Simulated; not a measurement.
# Cl8Zr2, PBE: a self-consistent calculation at fixed positions

Program: an electronic-structure code (development build), plane waves with its own PAW datasets. The cell is strained, with displaced atoms. It was generated, and needn't be a real material.

## Input

Lengths are in Å, energies in eV and positions fractional. Keys for the starting density, mixing and convergence are left out.

```yaml
crystal:
  lattice:
    - [6.31867, 0.095704, -0.011376]
    - [0.111442, 7.059883, 0.054723]
    - [-2.0645, 0.012512, 5.678368]
  atoms:
    - { symbol: Cl, position: [0.219994, 0.105678, 0.995091] }
    - { symbol: Cl, position: [0.777695, 0.103126, 0.506862] }
    - { symbol: Cl, position: [0.77694, 0.891172, 9.7e-05] }
    - { symbol: Cl, position: [0.232917, 0.893027, 0.504429] }
    - { symbol: Zr, position: [0.007522, 0.162779, 0.247618] }
    - { symbol: Zr, position: [0.000123, 0.821981, 0.748817] }
    - { symbol: Cl, position: [0.735873, 0.364563, 0.013001] }
    - { symbol: Cl, position: [0.257969, 0.360519, 0.472597] }
    - { symbol: Cl, position: [0.25396, 0.641039, 0.974529] }
    - { symbol: Cl, position: [0.747406, 0.637738, 0.517618] }
kpoints:
  mp_grid: { grid: [3, 3, 3], shift: [0.0, 0.0, 0.5] }
magnetization:
  spin_polarized: false
scf:
  occupations: { method: fermi_dirac }
  lower_state_search: "off"
hamiltonian:
  pseudopotentials: { kind: paw }
  xc: pbe
basis:
  ecutwfc: 420
```

## Result

- Free energy: -17020.2946 eV per cell, -1702.0295 eV per atom (its zero depends on the PAW datasets)
- Energy extrapolated to zero smearing: -17020.2946 eV per cell
- Valence electrons: 80
- k-points at the start of the run: 14
- Spin: not polarised

Electrons near each atom are the smooth valence density's integral over a sphere (radii in Å: Cl 1.28, Zr 1.40). The spheres may overlap, only waves up to 11 Å⁻¹ are summed, and the values aren't ionic charges.

| Atom | Electrons |
|---|---|
| Cl 1 | 6.31 |
| Cl 2 | 6.30 |
| Cl 3 | 6.30 |
| Cl 4 | 6.31 |
| Zr 5 | 10.31 |
| Zr 6 | 10.55 |
| Cl 7 | 6.28 |
| Cl 8 | 6.30 |
| Cl 9 | 6.41 |
| Cl 10 | 6.33 |

Long-wave Fourier components of the smooth valence density, as the integral over the cell of the density times exp(-iG·r), in electrons:

| h k l | d, Å | Re | Im |
|---|---|---|---|
| 0 1 0 | 7.057 | 13.2 | 0.74 |
| 1 0 0 | 5.932 | 21.8 | -0.44 |
| 0 0 1 | 5.674 | 0.08 | 0.70 |
| 1 0 -1 | 5.060 | 0.79 | -0.10 |
| 1 1 0 | 4.620 | 10.8 | 0.16 |
| 1 -1 0 | 4.466 | 11.4 | -0.97 |
| 0 1 1 | 4.456 | -16.4 | -0.42 |
| 0 1 -1 | 4.389 | 16.1 | 0.20 |
| 1 1 -1 | 4.142 | 17.0 | -0.47 |
| 1 -1 -1 | 4.082 | -15.9 | 1.29 |
| 1 0 1 | 3.538 | -0.26 | 0.21 |
| 0 2 0 | 3.528 | -6.45 | -0.54 |
| 1 1 1 | 3.202 | -8.18 | 0.24 |
| 1 -1 1 | 3.125 | 8.64 | -1.48 |

This state isn't known to be the ground state.
